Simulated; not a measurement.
# Se4O8, PBE: a self-consistent calculation at fixed positions

Program: an electronic-structure code (development build), plane waves with its own PAW datasets. The cell is a known structure type with other elements put in, then strained and with its atoms displaced. It was generated, and needn't be a real material.

## Input

Lengths are in Å, energies in eV and positions fractional. Keys for the starting density, mixing and convergence are left out.

```yaml
crystal:
  lattice:
    - [4.382848, 0.027693, -0.008414]
    - [0.027693, 4.344311, 0.032999]
    - [-0.013316, 0.052224, 7.072878]
  atoms:
    - { symbol: Se, position: [0.053235, 0.050126, 0.008908] }
    - { symbol: Se, position: [0.463828, 0.537538, 0.267168] }
    - { symbol: Se, position: [0.989282, 0.931914, 0.51542] }
    - { symbol: Se, position: [0.520115, 0.481808, 0.745388] }
    - { symbol: O, position: [0.150072, 0.270278, 0.186326] }
    - { symbol: O, position: [0.228966, 0.662556, 0.449763] }
    - { symbol: O, position: [0.889066, 0.691439, 0.69569] }
    - { symbol: O, position: [0.777029, 0.354162, 0.942887] }
    - { symbol: O, position: [0.624445, 0.244854, 0.552841] }
    - { symbol: O, position: [0.751373, 0.829453, 0.331913] }
    - { symbol: O, position: [0.341808, 0.754088, 0.080345] }
    - { symbol: O, position: [0.298063, 0.133422, 0.8426] }
kpoints:
  mp_grid: { grid: [4, 4, 3], shift: [0.5, 0.5, 0.5] }
magnetization:
  spin_polarized: false
scf:
  occupations: { method: fermi_dirac }
  lower_state_search: "off"
hamiltonian:
  pseudopotentials: { kind: paw }
  xc: pbe
basis:
  ecutwfc: 420
```

## Result

- Free energy: -26399.2743 eV per cell, -2199.9395 eV per atom (its zero depends on the PAW datasets)
- Energy extrapolated to zero smearing: -26399.2743 eV per cell
- Valence electrons: 112
- k-points at the start of the run: 24
- Spin: not polarised

Electrons near each atom are the smooth valence density's integral over a sphere (radii in Å: Se 1.40, O 0.95). The spheres may overlap, only waves up to 11 Å⁻¹ are summed, and the values aren't ionic charges.

| Atom | Electrons |
|---|---|
| Se 1 | 17.24 |
| Se 2 | 16.51 |
| Se 3 | 17.02 |
| Se 4 | 15.87 |
| O 5 | 5.93 |
| O 6 | 6.03 |
| O 7 | 5.84 |
| O 8 | 5.76 |
| O 9 | 5.72 |
| O 10 | 5.85 |
| O 11 | 5.89 |
| O 12 | 5.92 |

Long-wave Fourier components of the smooth valence density, as its integral over the cell times exp(-iG·r), in electrons:

| h k l | d, Å | Re | Im |
|---|---|---|---|
| 0 0 1 | 7.072 | -1.70 | -0.08 |
| 1 0 0 | 4.383 | 0.32 | -5.85 |
| 0 1 0 | 4.344 | -3.42 | 3.46 |
| 1 0 -1 | 3.732 | 10.3 | -9.86 |
| 0 1 1 | 3.726 | 10.7 | -15.5 |
| 1 0 1 | 3.719 | -7.94 | -9.58 |
| 0 1 -1 | 3.677 | -5.29 | -14.3 |
| 0 0 2 | 3.536 | 2.49 | -0.73 |
| 1 1 0 | 3.105 | 37.1 | -1.00 |
| 1 -1 0 | 3.066 | 36.6 | -5.72 |
| 1 1 1 | 2.851 | -4.38 | -25.2 |
| 1 1 -1 | 2.835 | -1.28 | -24.5 |
| 1 -1 -1 | 2.827 | -22.3 | 4.90 |
| 1 -1 1 | 2.799 | 20.9 | 2.44 |

This state isn't known to be the ground state.
